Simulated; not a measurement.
# Rb2Na3S4, PBEsol: a self-consistent calculation at fixed positions

Program: an electronic-structure code (development build), plane waves with its own PAW datasets. The cell is a slab in vacuum. It was generated, and needn't be a real material.

## Input

Lengths are in Å, energies in eV and positions fractional. Keys for the starting density, mixing and convergence are left out.

```yaml
crystal:
  lattice:
    - [6.624037, 0.0, 0.0]
    - [-1.862073, -11.335644, 0.0]
    - [0.0, 0.0, 19.67987116]
  atoms:
    - { symbol: Rb, position: [0.928317, 0.374164, 0.54628602] }
    - { symbol: Rb, position: [0.548787, 0.042076, 0.52580195] }
    - { symbol: Na, position: [0.254981, 0.737513, 0.53531719] }
    - { symbol: S, position: [0.125707, 0.148998, 0.44946699] }
    - { symbol: S, position: [0.052272, 0.881309, 0.56745964] }
    - { symbol: S, position: [0.999026, 0.728981, 0.43254036] }
    - { symbol: S, position: [0.475827, 0.553151, 0.47967247] }
    - { symbol: Na, position: [0.812163, 0.72182, 0.53581988] }
    - { symbol: Na, position: [0.048391, 0.926462, 0.44796375] }
kpoints:
  mp_grid: { grid: [3, 2, 1], shift: [0.5, 0.0, 0.0] }
magnetization:
  spin_polarized: false
scf:
  occupations: { method: fermi_dirac }
hamiltonian:
  pseudopotentials: { kind: paw }
  xc: pbesol
basis:
  ecutwfc: 420
```

## Result

- Free energy: -14400.6037 eV per cell, -1600.0671 eV per atom (its zero depends on the PAW datasets)
- Energy extrapolated to zero smearing: -14400.3396 eV per cell
- Valence electrons: 69
- k-points at the start of the run: 4
- Spin: not polarised

Electrons near each atom are the smooth valence density's integral over a sphere (radii in Å: Rb 1.40, Na 1.40, S 1.32). The spheres may overlap, only waves up to 11 Å⁻¹ are summed, and the values aren't ionic charges.

| Atom | Electrons |
|---|---|
| Rb 1 | 7.41 |
| Rb 2 | 7.42 |
| Na 3 | 8.45 |
| S 4 | 5.02 |
| S 5 | 5.24 |
| S 6 | 5.13 |
| S 7 | 4.95 |
| Na 8 | 8.61 |
| Na 9 | 8.70 |

Long-wave Fourier components of the smooth valence density, as its integral over the cell times exp(-iG·r), in electrons:

| h k l | d, Å | Re | Im |
|---|---|---|---|
| 0 0 1 | 19.680 | -65.1 | 2.04 |
| 0 1 0 | 11.336 | 9.16 | 20.0 |
| 0 0 2 | 9.840 | 54.4 | -4.06 |
| 0 1 1 | 9.823 | -9.52 | -20.2 |
| 0 1 -1 | 9.823 | -7.21 | -17.3 |
| 0 1 2 | 7.431 | 8.56 | 18.5 |
| 0 1 -2 | 7.431 | 3.89 | 12.7 |
| 0 0 3 | 6.560 | -39.6 | 6.02 |
| 1 0 0 | 6.536 | 19.1 | -4.22 |
| 1 0 1 | 6.203 | -19.6 | 2.18 |
| 1 0 -1 | 6.203 | -14.8 | 5.45 |
| 1 -1 0 | 6.107 | 2.85 | -13.0 |
| 1 -1 1 | 5.833 | -3.73 | 5.93 |
| 1 -1 -1 | 5.833 | -1.07 | 17.6 |

This state isn't known to be the ground state.
